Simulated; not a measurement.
# Co2N2, PBE +U: a self-consistent calculation at fixed positions

Program: an electronic-structure code (development build), plane waves with its own PAW datasets. The cell is a known structure type with other elements put in, at an estimated volume. It was generated, and needn't be a real material.

## Input

Lengths are in Å, energies in eV and positions fractional. Keys for the starting density, mixing and convergence are left out.

```yaml
crystal:
  lattice:
    - [2.02249472, 2.02249472, 0.0]
    - [-2.02249472, 2.02249472, 0.0]
    - [0.0, 0.0, 4.04498944]
  atoms:
    - { symbol: Co, position: [0.0, 0.0, 0.0], spin: 4.0 }
    - { symbol: Co, position: [0.5, 0.5, 0.5], spin: 4.0 }
    - { symbol: "N", position: [0.0, 0.0, 0.5] }
    - { symbol: "N", position: [0.5, 0.5, 0.0] }
kpoints:
  mp_grid: { grid: [6, 6, 5], shift: [0.5, 0.5, 0.0] }
magnetization:
  spin_polarized: true
scf:
  occupations: { method: fermi_dirac, width: 0.0702 }
hamiltonian:
  pseudopotentials: { kind: paw }
  xc: pbe
  hubbard:
    projectors: all-electron-ortho-atomic
    sites: [{ species: Co, l: d, u_eff: 1.72 }]
basis:
  ecutwfc: 420
```

## Result

- Free energy: -11016.0399 eV per cell, -2754.0100 eV per atom (its zero depends on the PAW datasets)
- Energy extrapolated to zero smearing: -11016.0139 eV per cell
- Valence electrons: 44
- k-points at the start of the run: 90 (the crystal's symmetry wasn't imposed)
- Spin: collinear, with every site's spin moment under 0.01 μB

Electrons near each atom are the smooth valence density's integral over a sphere (radii in Å: Co 1.39, N 1.02). The spheres may overlap, only waves up to 11 Å⁻¹ are summed, and the values aren't ionic charges.

| Atom | Electrons |
|---|---|
| Co 1 | 17.29 |
| Co 2 | 17.29 |
| N 3 | 4.90 |
| N 4 | 4.90 |

Long-wave Fourier components of the smooth valence density, as its integral over the cell times exp(-iG·r), in electrons:

| h k l | d, Å | Re | Im |
|---|---|---|---|
| 0 1 1 | 2.335 | 16.4 | 0.00 |
| 0 1 -1 | 2.335 | 16.4 | 0.00 |
| 1 0 1 | 2.335 | 16.4 | 0.00 |
| 1 0 -1 | 2.335 | 16.4 | 0.00 |
| 0 0 2 | 2.022 | 23.4 | 0.00 |
| 1 1 0 | 2.022 | 23.4 | 0.00 |
| 1 -1 0 | 2.022 | 23.4 | 0.00 |
| 0 2 0 | 1.430 | 15.1 | 0.00 |
| 1 1 2 | 1.430 | 15.1 | 0.00 |
| 1 1 -2 | 1.430 | 15.1 | 0.00 |
| 1 -1 2 | 1.430 | 15.1 | 0.00 |
| 1 -1 -2 | 1.430 | 15.1 | 0.00 |
| 2 0 0 | 1.430 | 15.1 | 0.00 |
| 1 2 1 | 1.220 | 9.43 | 0.00 |

This state isn't known to be the ground state.
